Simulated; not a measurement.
# Hg8O4Cl4, r2SCAN: a self-consistent calculation at fixed positions

Program: an electronic-structure code (development build), plane waves with its own PAW datasets. The cell matches entry 2310659 of the Crystallography Open Database, at 0.990 times its volume per atom.

## Input

Lengths are in Å, energies in eV and positions fractional. Keys for the starting density, mixing and convergence are left out.

```yaml
crystal:
  lattice:
    - [0.0, 5.900652, 0.0]
    - [2.088671, -2.950326, 5.553989]
    - [7.644415, 0.0, -5.553989]
  atoms:
    - { symbol: Hg, position: [0.5, 0.5, 0.5] }
    - { symbol: Hg, position: [0.0, 0.5, 0.0] }
    - { symbol: Hg, position: [0.594, 0.0, 0.75] }
    - { symbol: Hg, position: [0.406, 0.0, 0.25] }
    - { symbol: O, position: [0.738, 0.164, 0.964] }
    - { symbol: O, position: [0.574, 0.836, 0.536] }
    - { symbol: O, position: [0.262, 0.836, 0.036] }
    - { symbol: O, position: [0.426, 0.164, 0.464] }
    - { symbol: Cl, position: [0.47, 0.376, 0.146] }
    - { symbol: Cl, position: [0.094, 0.624, 0.354] }
    - { symbol: Cl, position: [0.53, 0.624, 0.854] }
    - { symbol: Cl, position: [0.906, 0.376, 0.646] }
    - { symbol: Hg, position: [0.244, 0.094, 0.894] }
    - { symbol: Hg, position: [0.15, 0.906, 0.606] }
    - { symbol: Hg, position: [0.756, 0.906, 0.106] }
    - { symbol: Hg, position: [0.85, 0.094, 0.394] }
kpoints:
  mp_grid: { grid: [4, 3, 2], shift: [0.5, 0.5, 0.0] }
magnetization:
  spin_polarized: false
scf:
  occupations: { method: cold, width: 0.0762 }
  lower_state_search: "off"
hamiltonian:
  pseudopotentials: { kind: paw }
  xc: r2scan
basis:
  ecutwfc: 500
```

## Result

- Free energy: -117226.1447 eV per cell, -7326.6340 eV per atom (its zero depends on the PAW datasets)
- Energy extrapolated to zero smearing: -117226.1447 eV per cell
- Valence electrons: 212
- k-points at the start of the run: 12
- Spin: not polarised

Electrons near each atom are the smooth valence density's integral over a sphere (radii in Å: Hg 1.40, O 0.95, Cl 1.28). The spheres may overlap, only waves up to 11 Å⁻¹ are summed, and the values aren't ionic charges.

| Atom | Electrons |
|---|---|
| Hg 1 | 18.71 |
| Hg 2 | 18.71 |
| Hg 3 | 18.85 |
| Hg 4 | 18.85 |
| O 5 | 5.65 |
| O 6 | 5.65 |
| O 7 | 5.65 |
| O 8 | 5.65 |
| Cl 9 | 6.21 |
| Cl 10 | 6.21 |
| Cl 11 | 6.21 |
| Cl 12 | 6.21 |
| Hg 13 | 18.54 |
| Hg 14 | 18.54 |
| Hg 15 | 18.54 |
| Hg 16 | 18.54 |

Long-wave Fourier components of the smooth valence density, as its integral over the cell times exp(-iG·r), in electrons:

| h k l | d, Å | Re | Im |
|---|---|---|---|
| 0 1 0 | 5.721 | 52.2 | 0.00 |
| 1 0 0 | 5.244 | -19.3 | 0.00 |
| 1 -1 0 | 5.244 | -19.3 | 0.00 |
| 1 0 -1 | 4.805 | 6.63 | 0.00 |
| 1 -1 1 | 4.805 | -6.63 | 0.00 |
| 0 0 2 | 4.555 | 28.5 | 0.00 |
| 1 0 1 | 4.323 | 23.2 | 0.00 |
| 1 -1 -1 | 4.323 | -23.2 | 0.00 |
| 0 1 -2 | 4.139 | -63.5 | 0.00 |
| 1 0 -2 | 3.667 | 13.4 | 0.00 |
| 1 -1 2 | 3.667 | 13.4 | 0.00 |
| 1 1 -1 | 3.257 | -54.4 | 0.00 |
| 1 -2 1 | 3.257 | 54.4 | 0.00 |
| 1 0 2 | 3.249 | 23.4 | 0.00 |

This state isn't known to be the ground state.
